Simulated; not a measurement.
# Co4F8, r2SCAN +U: a self-consistent calculation at fixed positions

Program: an electronic-structure code (development build), plane waves with its own PAW datasets. The cell is a known structure type with other elements put in, at an estimated volume. It was generated, and needn't be a real material.

## Input

Lengths are in Å, energies in eV and positions fractional. Keys for the starting density, mixing and convergence are left out.

```yaml
crystal:
  lattice:
    - [5.113278, 0.0, 0.0]
    - [0.0, 5.113278, 0.0]
    - [0.0, 0.0, 5.113278]
  atoms:
    - { symbol: Co, position: [0.0, 0.0, 0.0] }
    - { symbol: Co, position: [0.5, 0.0, 0.5] }
    - { symbol: Co, position: [0.5, 0.5, 0.0] }
    - { symbol: Co, position: [0.0, 0.5, 0.5] }
    - { symbol: F, position: [0.344, 0.344, 0.344] }
    - { symbol: F, position: [0.156, 0.656, 0.844] }
    - { symbol: F, position: [0.844, 0.156, 0.656] }
    - { symbol: F, position: [0.656, 0.844, 0.156] }
    - { symbol: F, position: [0.658, 0.658, 0.658] }
    - { symbol: F, position: [0.842, 0.342, 0.158] }
    - { symbol: F, position: [0.158, 0.842, 0.342] }
    - { symbol: F, position: [0.342, 0.158, 0.842] }
kpoints:
  mp_grid: { grid: [4, 4, 4], shift: [0.5, 0.5, 0.5] }
magnetization:
  spin_polarized: false
scf:
  occupations: { method: gaussian, width: 0.0493 }
  lower_state_search: "off"
hamiltonian:
  pseudopotentials: { kind: paw }
  xc: r2scan
  hubbard:
    projectors: all-electron-ortho-atomic
    sites: [{ species: Co, l: d, u_eff: 3.11 }]
basis:
  ecutwfc: 500
```

## Result

- Free energy: -26993.6820 eV per cell, -2249.4735 eV per atom (its zero depends on the PAW datasets)
- Energy extrapolated to zero smearing: -26993.6679 eV per cell
- Valence electrons: 124
- k-points at the start of the run: 4
- Spin: not polarised

Electrons near each atom are the smooth valence density's integral over a sphere (radii in Å: Co 1.39, F 0.96). The spheres may overlap, only waves up to 11 Å⁻¹ are summed, and the values aren't ionic charges.

| Atom | Electrons |
|---|---|
| Co 1 | 16.22 |
| Co 2 | 16.22 |
| Co 3 | 16.22 |
| Co 4 | 16.22 |
| F 5 | 6.71 |
| F 6 | 6.71 |
| F 7 | 6.71 |
| F 8 | 6.71 |
| F 9 | 6.71 |
| F 10 | 6.71 |
| F 11 | 6.71 |
| F 12 | 6.71 |

Eigenvalues of the Hubbard occupation matrices (for one spin):

- Co 1 3d: 0.35 0.35 0.99 1.00 1.00
- Co 2 3d: 0.35 0.35 0.99 1.00 1.00
- Co 3 3d: 0.35 0.35 0.99 1.00 1.00
- Co 4 3d: 0.35 0.35 0.99 1.00 1.00

Long-wave Fourier components of the smooth valence density, as the integral over the cell of the density times exp(-iG·r), in electrons:

| h k l | d, Å | Re | Im |
|---|---|---|---|
| 0 1 1 | 3.616 | 0.00 | 0.12 |
| 0 1 -1 | 3.616 | 0.00 | 0.12 |
| 1 0 1 | 3.616 | 0.00 | 0.12 |
| 1 0 -1 | 3.616 | 0.00 | -0.12 |
| 1 1 0 | 3.616 | 0.00 | 0.12 |
| 1 -1 0 | 3.616 | 0.00 | 0.12 |
| 1 1 1 | 2.952 | 42.0 | -0.31 |
| 1 1 -1 | 2.952 | 42.0 | 0.31 |
| 1 -1 1 | 2.952 | 42.0 | 0.31 |
| 1 -1 -1 | 2.952 | 42.0 | -0.31 |
| 0 0 2 | 2.557 | 30.3 | 0.00 |
| 0 2 0 | 2.557 | 30.3 | 0.00 |
| 2 0 0 | 2.557 | 30.3 | 0.00 |
| 0 1 2 | 2.287 | 0.00 | -0.27 |

A later search on this cell and these settings reached a state 23 meV per atom lower, so the state above isn't the ground state. Spin polarisation was switched off, and a magnetic state may lie much lower.
